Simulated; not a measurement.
# Nd2Os4, PBEsol: a self-consistent calculation at fixed positions

Program: an electronic-structure code (development build), plane waves with its own PAW datasets. The cell is a known structure type with other elements put in, then strained and with its atoms displaced. It was generated, and needn't be a real material.

## Input

Lengths are in Å, energies in eV and positions fractional. Keys for the starting density, mixing and convergence are left out.

```yaml
crystal:
  lattice:
    - [-0.016037, 3.909276, 3.922719]
    - [3.948431, -0.027621, 3.934303]
    - [3.916891, 3.889319, 0.003919]
  atoms:
    - { symbol: Nd, position: [0.039006, 0.98003, 0.939855] }
    - { symbol: Nd, position: [0.236949, 0.303784, 0.200032] }
    - { symbol: Os, position: [0.633885, 0.626135, 0.681997] }
    - { symbol: Os, position: [0.112619, 0.620445, 0.626906] }
    - { symbol: Os, position: [0.655732, 0.620077, 0.185063] }
    - { symbol: Os, position: [0.640591, 0.079836, 0.618356] }
kpoints:
  mp_grid: { grid: [4, 4, 4], shift: [0.0, 0.0, 0.5] }
magnetization:
  spin_polarized: false
scf:
  occupations: { method: fermi_dirac }
  lower_state_search: "off"
hamiltonian:
  pseudopotentials: { kind: paw }
  xc: pbesol
basis:
  ecutwfc: 420
```

## Result

- Free energy: -59471.9425 eV per cell, -9911.9904 eV per atom (its zero depends on the PAW datasets)
- Energy extrapolated to zero smearing: -59471.4576 eV per cell
- Valence electrons: 92
- k-points at the start of the run: 32
- Spin: not polarised

Electrons near each atom are the smooth valence density's integral over a sphere (radii in Å: Nd 1.40, Os 1.40). The spheres may overlap, only waves up to 11 Å⁻¹ are summed, and the values aren't ionic charges.

| Atom | Electrons |
|---|---|
| Nd 1 | 11.67 |
| Nd 2 | 11.67 |
| Os 3 | 15.00 |
| Os 4 | 14.86 |
| Os 5 | 14.75 |
| Os 6 | 14.87 |

Long-wave Fourier components of the smooth valence density, as the integral over the cell of the density times exp(-iG·r), in electrons:

| h k l | d, Å | Re | Im |
|---|---|---|---|
| 0 1 0 | 4.561 | -9.44 | 11.9 |
| 1 0 0 | 4.543 | -3.31 | 8.89 |
| 1 1 1 | 4.519 | -6.02 | -6.35 |
| 0 0 1 | 4.513 | -5.83 | 11.4 |
| 0 1 1 | 3.940 | -4.77 | 3.95 |
| 1 1 0 | 3.926 | -5.65 | 1.09 |
| 1 0 1 | 3.913 | 0.81 | -3.06 |
| 1 -1 0 | 2.793 | 11.1 | 0.76 |
| 1 2 1 | 2.787 | 11.7 | -3.07 |
| 1 0 -1 | 2.776 | 9.99 | -5.80 |
| 0 1 -1 | 2.774 | 10.6 | -7.27 |
| 2 1 1 | 2.769 | 10.3 | -1.14 |
| 1 1 2 | 2.760 | 15.4 | 20.9 |
| 0 2 1 | 2.385 | 11.3 | 18.3 |

This state isn't known to be the ground state. Spin polarisation was switched off, and a magnetic state may lie much lower.
